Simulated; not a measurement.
# Ni2Sb2, PBEsol: a self-consistent calculation at fixed positions

Program: an electronic-structure code (development build), plane waves with its own PAW datasets. The cell matches entry 1538728 of the Crystallography Open Database, at 1.047 times its volume per atom.

## Input

Lengths are in Å, energies in eV and positions fractional. Keys for the starting density, mixing and convergence are left out.

```yaml
crystal:
  lattice:
    - [3.99528298, 0.0, 0.0]
    - [-1.99764149, 3.46001659, 0.0]
    - [0.0, 0.0, 5.21468193]
  atoms:
    - { symbol: Ni, position: [0.0, 0.0, 0.0], spin: 2, spin_axis: [0.13371, -0.84406, 0.51932] }
    - { symbol: Ni, position: [0.0, 0.0, 0.5], spin: 2, spin_axis: [0.21973, -0.41724, 0.88183] }
    - { symbol: Sb, position: [0.3333, 0.6667, 0.25] }
    - { symbol: Sb, position: [0.6666, 0.3333, 0.75] }
kpoints:
  mp_grid: { grid: [5, 5, 4], shift: [0.0, 0.0, 0.5] }
magnetization:
  noncollinear: true
  spin_orbit: false
scf:
  occupations: { method: fermi_dirac }
hamiltonian:
  pseudopotentials: { kind: paw }
  xc: pbesol
basis:
  ecutwfc: 420
```

## Result

- Free energy: -24427.2832 eV per cell, -6106.8208 eV per atom (its zero depends on the PAW datasets)
- Energy extrapolated to zero smearing: -24427.2483 eV per cell
- Valence electrons: 66
- k-points at the start of the run: 18
- Spin: spinor wavefunctions, with every site's spin moment under 0.01 μB

Electrons near each atom are the smooth valence density's integral over a sphere (radii in Å: Ni 1.38, Sb 1.40). The spheres may overlap, only waves up to 11 Å⁻¹ are summed, and the values aren't ionic charges.

| Atom | Electrons |
|---|---|
| Ni 1 | 17.77 |
| Ni 2 | 17.77 |
| Sb 3 | 13.19 |
| Sb 4 | 13.19 |

Long-wave Fourier components of the smooth valence density, as its integral over the cell times exp(-iG·r), in electrons:

| h k l | d, Å | Re | Im |
|---|---|---|---|
| 0 1 0 | 3.460 | 19.1 | 0.00 |
| 1 0 0 | 3.460 | 19.1 | 0.00 |
| 1 -1 0 | 3.460 | 19.1 | 0.00 |
| 0 1 1 | 2.883 | 14.8 | 0.00 |
| 0 1 -1 | 2.883 | -14.8 | 0.00 |
| 1 0 1 | 2.883 | -14.8 | 0.00 |
| 1 0 -1 | 2.883 | 14.8 | 0.00 |
| 1 -1 1 | 2.883 | 14.8 | 0.00 |
| 1 -1 -1 | 2.883 | -14.8 | 0.00 |
| 0 0 2 | 2.607 | 9.64 | 0.00 |
| 0 1 2 | 2.082 | 27.7 | 0.00 |
| 0 1 -2 | 2.082 | 27.7 | 0.00 |
| 1 0 2 | 2.082 | 27.7 | 0.00 |
| 1 0 -2 | 2.082 | 27.7 | 0.00 |

This state isn't known to be the ground state.
